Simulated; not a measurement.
# In2Au4Y2S3Al7Ag2, PBE: a self-consistent calculation at fixed positions

Program: an electronic-structure code (development build), plane waves with its own PAW datasets. The cell is a stack of two films. It was generated, and needn't be a real material.

## Input

Lengths are in Å, energies in eV and positions fractional. Keys for the starting density, mixing and convergence are left out.

```yaml
crystal:
  lattice:
    - [5.211616, -0.08385, -0.032663]
    - [2.678422, -4.514796, 0.025472]
    - [-0.110878, -0.163861, 17.870054]
  atoms:
    - { symbol: In, position: [0.559841, 0.314665, 0.025644] }
    - { symbol: In, position: [0.910437, 0.647446, 0.224323] }
    - { symbol: Au, position: [0.600011, 0.294695, 0.178205] }
    - { symbol: Au, position: [0.943582, 0.620031, 0.376057] }
    - { symbol: Au, position: [0.906558, 0.637305, 0.075615] }
    - { symbol: Au, position: [0.260642, 0.983897, 0.270689] }
    - { symbol: "Y", position: [0.271405, 0.957385, 0.127551] }
    - { symbol: "Y", position: [0.595859, 0.290057, 0.324519] }
    - { symbol: S, position: [0.147092, 0.465961, 0.587055] }
    - { symbol: S, position: [0.833528, 0.11555, 0.665964] }
    - { symbol: Al, position: [0.646922, 0.937961, 0.488901] }
    - { symbol: Al, position: [0.661757, 0.444268, 0.492986] }
    - { symbol: Al, position: [0.153289, 0.939128, 0.491721] }
    - { symbol: Al, position: [0.346317, 0.117233, 0.760889] }
    - { symbol: Al, position: [0.308494, 0.635514, 0.761769] }
    - { symbol: Al, position: [0.810688, 0.614581, 0.759389] }
    - { symbol: Al, position: [0.515172, 0.769397, 0.630087] }
    - { symbol: S, position: [0.85772, 0.100687, 0.909891] }
    - { symbol: Ag, position: [0.168167, 0.443011, 0.907976] }
    - { symbol: Ag, position: [0.477829, 0.800585, 0.89994] }
kpoints:
  mp_grid: { grid: [4, 4, 1], shift: [0.5, 0.5, 0.5] }
magnetization:
  spin_polarized: false
scf:
  occupations: { method: fermi_dirac }
  lower_state_search: "off"
hamiltonian:
  pseudopotentials: { kind: paw }
  xc: pbe
basis:
  ecutwfc: 420
```

## Result

- Free energy: -93140.2617 eV per cell, -4657.0131 eV per atom (its zero depends on the PAW datasets)
- Energy extrapolated to zero smearing: -93140.1328 eV per cell
- Valence electrons: 201
- k-points at the start of the run: 8
- Spin: not polarised

Electrons near each atom are the smooth valence density's integral over a sphere (radii in Å: In 1.40, Au 1.40, Y 1.40, S 1.32, Al 1.40, Ag 1.40). The spheres may overlap, only waves up to 11 Å⁻¹ are summed, and the values aren't ionic charges.

| Atom | Electrons |
|---|---|
| In 1 | 11.51 |
| In 2 | 11.53 |
| Au 3 | 17.96 |
| Au 4 | 17.86 |
| Au 5 | 17.83 |
| Au 6 | 17.90 |
| Y 7 | 8.92 |
| Y 8 | 8.90 |
| S 9 | 5.06 |
| S 10 | 5.05 |
| Al 11 | 2.15 |
| Al 12 | 2.11 |
| Al 13 | 2.04 |
| Al 14 | 2.08 |
| Al 15 | 2.05 |
| Al 16 | 2.14 |
| Al 17 | 1.88 |
| S 18 | 5.14 |
| Ag 19 | 17.97 |
| Ag 20 | 17.95 |

Long-wave Fourier components of the smooth valence density, as its integral over the cell times exp(-iG·r), in electrons:

| h k l | d, Å | Re | Im |
|---|---|---|---|
| 0 0 1 | 17.867 | 44.2 | -46.3 |
| 0 0 2 | 8.933 | -9.11 | 12.7 |
| 0 0 3 | 5.955 | 1.83 | 27.8 |
| 1 1 0 | 4.566 | -22.3 | 9.29 |
| 0 1 0 | 4.471 | -21.3 | 8.69 |
| 0 0 4 | 4.467 | -27.7 | 10.8 |
| 1 0 0 | 4.439 | 2.00 | 1.11 |
| 1 1 -1 | 4.426 | -8.32 | -0.33 |
| 1 1 1 | 4.422 | 1.45 | 3.05 |
| 0 1 1 | 4.356 | -9.81 | -0.22 |
| 1 0 -1 | 4.329 | -26.3 | 2.69 |
| 0 1 -1 | 4.318 | -7.38 | -1.07 |
| 1 0 1 | 4.287 | -3.66 | -9.93 |
| 1 1 -2 | 4.069 | -16.8 | 28.4 |

This state isn't known to be the ground state.
